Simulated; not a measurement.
# O6Rh2Ca2, r2SCAN: a self-consistent calculation at fixed positions

Program: an electronic-structure code (development build), plane waves with its own PAW datasets. The cell is a known structure type with other elements put in, at an estimated volume. It was generated, and needn't be a real material.

## Input

Lengths are in Å, energies in eV and positions fractional. Keys for the starting density, mixing and convergence are left out.

```yaml
crystal:
  lattice:
    - [3.17088853, 0.0, 0.0]
    - [1.58544427, -4.9680615, 0.0]
    - [0.0, 0.0, -7.35303389]
  atoms:
    - { symbol: O, position: [0.6296, 0.7408, 0.9447] }
    - { symbol: O, position: [0.3704, 0.2592, 0.4447] }
    - { symbol: O, position: [0.3704, 0.2592, 0.0553] }
    - { symbol: O, position: [0.6296, 0.7408, 0.5553] }
    - { symbol: O, position: [0.9331, 0.1338, 0.75] }
    - { symbol: O, position: [0.0669, 0.8662, 0.25] }
    - { symbol: Rh, position: [0.0, 0.0, 0.0] }
    - { symbol: Rh, position: [0.0, 0.0, 0.5] }
    - { symbol: Ca, position: [0.2498, 0.5004, 0.75] }
    - { symbol: Ca, position: [0.7502, 0.4996, 0.25] }
kpoints:
  mp_grid: { grid: [6, 4, 3], shift: [0.0, 0.0, 0.5] }
magnetization:
  spin_polarized: false
scf:
  occupations: { method: fermi_dirac }
  lower_state_search: "off"
hamiltonian:
  pseudopotentials: { kind: paw }
  xc: r2scan
basis:
  ecutwfc: 500
```

## Result

- Free energy: -19888.6517 eV per cell, -1988.8652 eV per atom (its zero depends on the PAW datasets)
- Energy extrapolated to zero smearing: -19888.5505 eV per cell
- Valence electrons: 90
- k-points at the start of the run: 28
- Spin: not polarised

Electrons near each atom are the smooth valence density's integral over a sphere (radii in Å: O 0.95, Rh 1.40, Ca 1.40). The spheres may overlap, only waves up to 11 Å⁻¹ are summed, and the values aren't ionic charges.

| Atom | Electrons |
|---|---|
| O 1 | 5.65 |
| O 2 | 5.65 |
| O 3 | 5.65 |
| O 4 | 5.65 |
| O 5 | 5.72 |
| O 6 | 5.72 |
| Rh 7 | 16.59 |
| Rh 8 | 16.59 |
| Ca 9 | 8.54 |
| Ca 10 | 8.54 |

Long-wave Fourier components of the smooth valence density, as its integral over the cell times exp(-iG·r), in electrons:

| h k l | d, Å | Re | Im |
|---|---|---|---|
| 0 1 0 | 4.968 | 18.4 | 0.00 |
| 0 1 1 | 4.117 | 0.59 | 0.00 |
| 0 1 -1 | 4.117 | -0.59 | 0.00 |
| 0 0 2 | 3.676 | 16.4 | 0.00 |
| 1 0 0 | 3.021 | 16.9 | 0.00 |
| 1 1 0 | 3.021 | 16.9 | 0.00 |
| 0 1 2 | 2.955 | 25.0 | 0.00 |
| 0 1 -2 | 2.955 | 25.0 | 0.00 |
| 1 0 1 | 2.794 | 2.84 | 0.00 |
| 1 0 -1 | 2.794 | -2.84 | 0.00 |
| 1 1 1 | 2.794 | -2.84 | 0.00 |
| 1 1 -1 | 2.794 | 2.84 | 0.00 |
| 0 2 0 | 2.484 | 10.6 | 0.00 |
| 0 2 1 | 2.353 | 7.81 | 0.00 |

This state isn't known to be the ground state.
